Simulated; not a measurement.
# Ca2Ag2, r2SCAN: a self-consistent calculation at fixed positions

Program: an electronic-structure code (development build), plane waves with its own PAW datasets. The cell is strained, with displaced atoms. It was generated, and needn't be a real material.

## Input

Lengths are in Å, energies in eV and positions fractional. Keys for the starting density, mixing and convergence are left out.

```yaml
crystal:
  lattice:
    - [4.083204, 0.013225, 0.028248]
    - [2.022933, -5.875467, -0.051797]
    - [-0.032397, -0.053556, -4.844138]
  atoms:
    - { symbol: Ca, position: [0.192597, 0.735102, 0.775687] }
    - { symbol: Ca, position: [0.864679, 0.281059, 0.220392] }
    - { symbol: Ag, position: [0.423912, 0.138617, 0.784439] }
    - { symbol: Ag, position: [0.707239, 0.82076, 0.288656] }
kpoints:
  mp_grid: { grid: [5, 3, 4], shift: [0.5, 0.5, 0.0] }
magnetization:
  spin_polarized: false
scf:
  occupations: { method: fermi_dirac }
  lower_state_search: "off"
hamiltonian:
  pseudopotentials: { kind: paw }
  xc: r2scan
basis:
  ecutwfc: 500
```

## Result

- Free energy: -18852.0856 eV per cell, -4713.0214 eV per atom (its zero depends on the PAW datasets)
- Energy extrapolated to zero smearing: -18852.0480 eV per cell
- Valence electrons: 58
- k-points at the start of the run: 31
- Spin: not polarised

Electrons near each atom are the smooth valence density's integral over a sphere (radii in Å: Ca 1.40, Ag 1.40). The spheres may overlap, only waves up to 11 Å⁻¹ are summed, and the values aren't ionic charges.

| Atom | Electrons |
|---|---|
| Ca 1 | 8.35 |
| Ca 2 | 8.33 |
| Ag 3 | 18.05 |
| Ag 4 | 18.05 |

Long-wave Fourier components of the smooth valence density, as the integral over the cell of the density times exp(-iG·r), in electrons:

| h k l | d, Å | Re | Im |
|---|---|---|---|
| 0 1 0 | 5.881 | 15.9 | 2.47 |
| 0 0 1 | 4.843 | 2.20 | 0.14 |
| 1 0 0 | 3.865 | -10.2 | 6.19 |
| 1 1 0 | 3.850 | -18.1 | 5.88 |
| 0 1 1 | 3.780 | 11.1 | -1.98 |
| 0 1 -1 | 3.698 | -10.6 | -9.35 |
| 1 0 -1 | 3.051 | -27.7 | 5.16 |
| 1 1 -1 | 3.022 | 11.2 | -2.19 |
| 1 1 1 | 3.006 | -7.39 | 2.36 |
| 1 0 1 | 2.991 | 26.0 | -13.6 |
| 0 2 0 | 2.941 | -20.4 | -1.55 |
| 1 -1 0 | 2.837 | -3.25 | -2.64 |
| 1 2 0 | 2.819 | -18.1 | 3.84 |
| 0 2 1 | 2.539 | 21.1 | 0.40 |

This state isn't known to be the ground state.
